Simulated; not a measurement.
# BaEr2DyO5, r2SCAN: a self-consistent calculation at fixed positions

Program: an electronic-structure code (development build), plane waves with its own PAW datasets. The cell is a known structure type with other elements put in, at an estimated volume. It was generated, and needn't be a real material.

## Input

Lengths are in Å, energies in eV and positions fractional. Keys for the starting density, mixing and convergence are left out.

```yaml
crystal:
  lattice:
    - [0.0, 6.087342, 0.0]
    - [3.939365, 0.0, 0.0]
    - [1.969682, 3.043671, -6.024569]
  atoms:
    - { symbol: Ba, position: [0.0, 0.0, 0.0] }
    - { symbol: Er, position: [0.7038, 0.2038, 0.5924] }
    - { symbol: Er, position: [0.2962, 0.7962, 0.4076] }
    - { symbol: Dy, position: [0.5, 0.5, 0.0] }
    - { symbol: O, position: [0.5, 0.0, 0.0] }
    - { symbol: O, position: [0.107, 0.348, 0.304] }
    - { symbol: O, position: [0.589, 0.348, 0.304] }
    - { symbol: O, position: [0.893, 0.652, 0.696] }
    - { symbol: O, position: [0.411, 0.652, 0.696] }
kpoints:
  mp_grid: { grid: [4, 5, 3], shift: [0.5, 0.5, 0.0] }
magnetization:
  spin_polarized: false
scf:
  occupations: { method: fermi_dirac }
  lower_state_search: standard
hamiltonian:
  pseudopotentials: { kind: paw }
  xc: r2scan
basis:
  ecutwfc: 500
```

## Result

- Free energy: -43629.5943 eV per cell, -4847.7327 eV per atom (its zero depends on the PAW datasets)
- Energy extrapolated to zero smearing: -43629.1040 eV per cell
- Valence electrons: 104
- k-points at the start of the run: 30
- Spin: not polarised

Electrons near each atom are the smooth valence density's integral over a sphere (radii in Å: Ba 1.40, Er 1.40, Dy 1.40, O 0.95). The spheres may overlap, only waves up to 11 Å⁻¹ are summed, and the values aren't ionic charges.

| Atom | Electrons |
|---|---|
| Ba 1 | 7.31 |
| Er 2 | 19.96 |
| Er 3 | 19.96 |
| Dy 4 | 18.54 |
| O 5 | 5.91 |
| O 6 | 5.66 |
| O 7 | 5.66 |
| O 8 | 5.66 |
| O 9 | 5.66 |

Long-wave Fourier components of the smooth valence density, as its integral over the cell times exp(-iG·r), in electrons:

| h k l | d, Å | Re | Im |
|---|---|---|---|
| 0 0 1 | 6.025 | -9.70 | 0.00 |
| 1 0 0 | 5.433 | -27.2 | 0.00 |
| 1 0 1 | 5.433 | -27.2 | 0.00 |
| 0 1 0 | 3.744 | -7.17 | 0.00 |
| 0 1 1 | 3.744 | -7.18 | 0.00 |
| 1 0 2 | 3.352 | 10.5 | 0.00 |
| 1 0 -1 | 3.352 | 10.5 | 0.00 |
| 1 1 1 | 3.307 | -17.2 | 0.00 |
| 1 -1 0 | 3.307 | -17.2 | 0.00 |
| 2 0 1 | 3.044 | 31.8 | 0.00 |
| 0 0 2 | 3.012 | 17.9 | 0.00 |
| 1 1 0 | 2.899 | 34.6 | 0.00 |
| 1 1 2 | 2.899 | 34.6 | 0.00 |
| 1 -1 1 | 2.899 | 34.6 | 0.00 |

This state isn't known to be the ground state.
